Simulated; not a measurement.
# Ge2Ga6, PBE: a self-consistent calculation at fixed positions

Program: an electronic-structure code (development build), plane waves with its own PAW datasets. The cell is a known structure type with other elements put in, at an estimated volume. It was generated, and needn't be a real material.

## Input

Lengths are in Å, energies in eV and positions fractional. Keys for the starting density, mixing and convergence are left out.

```yaml
crystal:
  lattice:
    - [3.537879, 2.042596, 3.322766]
    - [-3.537879, 2.042596, 3.322766]
    - [0.0, -4.085192, 3.322766]
  atoms:
    - { symbol: Ge, position: [0.269, 0.269, 0.269] }
    - { symbol: Ge, position: [0.731, 0.731, 0.731] }
    - { symbol: Ga, position: [0.797, 0.252, 0.797] }
    - { symbol: Ga, position: [0.797, 0.797, 0.252] }
    - { symbol: Ga, position: [0.252, 0.797, 0.797] }
    - { symbol: Ga, position: [0.203, 0.748, 0.203] }
    - { symbol: Ga, position: [0.748, 0.203, 0.203] }
    - { symbol: Ga, position: [0.203, 0.203, 0.748] }
kpoints:
  mp_grid: { grid: [4, 4, 4], shift: [0.0, 0.0, 0.0] }
magnetization:
  spin_polarized: false
scf:
  occupations: { method: fermi_dirac, width: 0.0508 }
  lower_state_search: "off"
hamiltonian:
  pseudopotentials: { kind: paw }
  xc: pbe
basis:
  ecutwfc: 420
```

## Result

- Free energy: -31281.2211 eV per cell, -3910.1526 eV per atom (its zero depends on the PAW datasets)
- Energy extrapolated to zero smearing: -31281.2087 eV per cell
- Valence electrons: 106
- k-points at the start of the run: 13
- Spin: not polarised

Electrons near each atom are the smooth valence density's integral over a sphere (radii in Å: Ge 1.40, Ga 1.40). The spheres may overlap, only waves up to 11 Å⁻¹ are summed, and the values aren't ionic charges.

| Atom | Electrons |
|---|---|
| Ge 1 | 12.93 |
| Ge 2 | 12.93 |
| Ga 3 | 12.52 |
| Ga 4 | 12.52 |
| Ga 5 | 12.52 |
| Ga 6 | 12.52 |
| Ga 7 | 12.52 |
| Ga 8 | 12.52 |

Long-wave Fourier components of the smooth valence density, as its integral over the cell times exp(-iG·r), in electrons:

| h k l | d, Å | Re | Im |
|---|---|---|---|
| 1 0 0 | 5.220 | 9.97 | 0.00 |
| 0 0 1 | 5.220 | 9.97 | 0.00 |
| 0 1 0 | 5.220 | 9.97 | 0.00 |
| 0 1 1 | 3.867 | 0.76 | 0.00 |
| 1 0 1 | 3.867 | 0.76 | 0.00 |
| 1 1 0 | 3.867 | 0.76 | 0.00 |
| 1 -1 0 | 3.538 | 2.88 | 0.00 |
| 1 0 -1 | 3.538 | 2.88 | 0.00 |
| 0 1 -1 | 3.538 | 2.88 | 0.00 |
| 1 1 1 | 3.323 | 39.9 | 0.00 |
| 1 -1 1 | 2.929 | -12.6 | 0.00 |
| 1 -1 -1 | 2.929 | -12.6 | 0.00 |
| 1 1 -1 | 2.929 | -12.6 | 0.00 |
| 2 0 0 | 2.610 | -61.4 | 0.00 |

This state isn't known to be the ground state.
